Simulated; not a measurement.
# Ba2H2Si2Ga2Al, LDA: a self-consistent calculation at fixed positions

Program: an electronic-structure code (development build), plane waves with its own PAW datasets. The cell is a crystal's, with a point defect. It was generated, and needn't be a real material.

## Input

Lengths are in Å, energies in eV and positions fractional. Keys for the starting density, mixing and convergence are left out.

```yaml
crystal:
  lattice:
    - [6.583891, 3.838642, -0.022936]
    - [-2.128197, 3.723577, -0.139374]
    - [0.071331, -0.155998, 5.294777]
  atoms:
    - { symbol: Ba, position: [0.998015, 0.004925, 0.995989] }
    - { symbol: Ba, position: [0.503183, 0.506294, 0.001284] }
    - { symbol: H, position: [0.32591, 0.020529, 0.873882] }
    - { symbol: H, position: [0.836479, 0.496398, 0.888812] }
    - { symbol: Si, position: [0.180279, 0.503449, 0.448408] }
    - { symbol: Si, position: [0.666171, 0.99207, 0.472412] }
    - { symbol: Ga, position: [0.334628, 0.02944, 0.537066] }
    - { symbol: Ga, position: [0.839624, 0.478419, 0.534037] }
    - { symbol: Al, position: [0.421948, 0.44222, 0.503855] }
kpoints:
  mp_grid: { grid: [3, 4, 4], shift: [0.5, 0.5, 0.5] }
magnetization:
  spin_polarized: false
scf:
  occupations: { method: fermi_dirac }
  lower_state_search: "off"
hamiltonian:
  pseudopotentials: { kind: paw }
  xc: lda
basis:
  ecutwfc: 420
```

## Result

- Free energy: -20731.0501 eV per cell, -2303.4500 eV per atom (its zero depends on the PAW datasets)
- Energy extrapolated to zero smearing: -20731.0021 eV per cell
- Valence electrons: 59
- k-points at the start of the run: 24
- Spin: not polarised

Electrons near each atom are the smooth valence density's integral over a sphere (radii in Å: Ba 1.40, H 0.66, Si 1.40, Ga 1.40, Al 1.40). The spheres may overlap, only waves up to 11 Å⁻¹ are summed, and the values aren't ionic charges.

| Atom | Electrons |
|---|---|
| Ba 1 | 7.37 |
| Ba 2 | 7.54 |
| H 3 | 0.64 |
| H 4 | 0.63 |
| Si 5 | 3.70 |
| Si 6 | 3.27 |
| Ga 7 | 12.73 |
| Ga 8 | 12.10 |
| Al 9 | 3.48 |

Long-wave Fourier components of the smooth valence density, as its integral over the cell times exp(-iG·r), in electrons:

| h k l | d, Å | Re | Im |
|---|---|---|---|
| 1 0 0 | 7.621 | -2.04 | -1.24 |
| 0 0 1 | 5.286 | -14.5 | 5.02 |
| 1 0 -1 | 4.355 | 1.25 | 1.09 |
| 1 0 1 | 4.332 | 1.18 | 1.14 |
| 0 1 0 | 4.282 | -1.47 | -3.87 |
| 2 0 0 | 3.810 | -1.91 | 17.4 |
| 1 1 0 | 3.746 | -3.12 | -14.5 |
| 1 -1 0 | 3.720 | -1.57 | -15.0 |
| 0 1 -1 | 3.438 | 0.04 | 2.67 |
| 0 1 1 | 3.227 | 1.53 | 3.64 |
| 1 1 -1 | 3.146 | 12.5 | 13.6 |
| 1 -1 1 | 3.122 | 21.1 | 10.4 |
| 2 0 -1 | 3.099 | 20.9 | -11.9 |
| 2 0 1 | 3.083 | 10.9 | -15.8 |

This state isn't known to be the ground state.
